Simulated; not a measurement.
# TmB2Co3, PBE: a self-consistent calculation at fixed positions

Program: an electronic-structure code (development build), plane waves with its own PAW datasets. The cell is strained, with displaced atoms. It was generated, and needn't be a real material.

## Input

Lengths are in Å, energies in eV and positions fractional. Keys for the starting density, mixing and convergence are left out.

```yaml
crystal:
  lattice:
    - [2.418476, 4.276471, 0.098054]
    - [-2.467888, 4.304999, 0.044391]
    - [0.03246, 0.049746, 3.00258]
  symmetry: { detect: false, time_reversal: true }
  atoms:
    - { symbol: Tm, position: [0.979975, 0.993412, 0.966193], spin: 2.0 }
    - { symbol: B, position: [0.326481, 0.313429, 0.002639] }
    - { symbol: B, position: [0.691864, 0.696195, 0.951362] }
    - { symbol: Co, position: [0.530166, 0.484109, 0.483117], spin: 3.0 }
    - { symbol: Co, position: [0.476646, 0.062604, 0.430336], spin: 3.0 }
    - { symbol: Co, position: [0.001878, 0.480296, 0.467967], spin: 3.0 }
kpoints:
  mp_grid: { grid: [4, 4, 6], shift: [0.5, 0.0, 0.0] }
magnetization:
  spin_polarized: true
scf:
  occupations: { method: methfessel_paxton, width: 0.0472 }
  lower_state_search: "off"
hamiltonian:
  pseudopotentials: { kind: paw }
  xc: pbe
basis:
  ecutwfc: 420
```

## Result

- Free energy: -28602.4176 eV per cell, -4767.0696 eV per atom (its zero depends on the PAW datasets)
- Energy extrapolated to zero smearing: -28602.4174 eV per cell
- Valence electrons: 80
- k-points at the start of the run: 48
- Spin: collinear
- Total spin moment of the cell: about 2.3 μB

Electrons near each atom are the smooth valence density's integral over a sphere (radii in Å: Tm 1.40, B 1.15, Co 1.39). The spheres may overlap, only waves up to 11 Å⁻¹ are summed, and the values aren't ionic charges. The spin moments are the program's own, from other spheres that don't overlap.

| Atom | Electrons | Spin moment, μB |
|---|---|---|
| Tm 1 | 21.12 | 1.52 |
| B 2 | 3.66 | -0.01 |
| B 3 | 3.00 | -0.01 |
| Co 4 | 17.24 | 0.51 |
| Co 5 | 17.94 | 0.17 |
| Co 6 | 17.71 | 0.16 |

Long-wave Fourier components of the smooth valence density, as the integral over the cell of the density times exp(-iG·r), in electrons:

| h k l | d, Å | Re | Im |
|---|---|---|---|
| 1 1 0 | 4.289 | 1.41 | 4.01 |
| 0 1 0 | 4.267 | 1.67 | -8.05 |
| 1 0 0 | 4.223 | 2.66 | 2.87 |
| 0 0 1 | 3.001 | -18.2 | -5.55 |
| 1 1 1 | 2.498 | 22.4 | 10.6 |
| 1 0 1 | 2.488 | 21.6 | 7.70 |
| 1 2 0 | 2.481 | 5.89 | 12.0 |
| 0 1 -1 | 2.458 | 28.1 | 5.11 |
| 2 1 0 | 2.455 | 4.05 | 4.58 |
| 0 1 1 | 2.451 | 22.7 | 8.68 |
| 1 -1 0 | 2.443 | 5.49 | -6.40 |
| 1 1 -1 | 2.421 | 20.9 | -6.16 |
| 1 0 -1 | 2.406 | 23.4 | -5.21 |
| 2 2 0 | 2.144 | 40.3 | -0.44 |

This state isn't known to be the ground state. An open f shell has many self-consistent states, and a run often ends in a higher one.
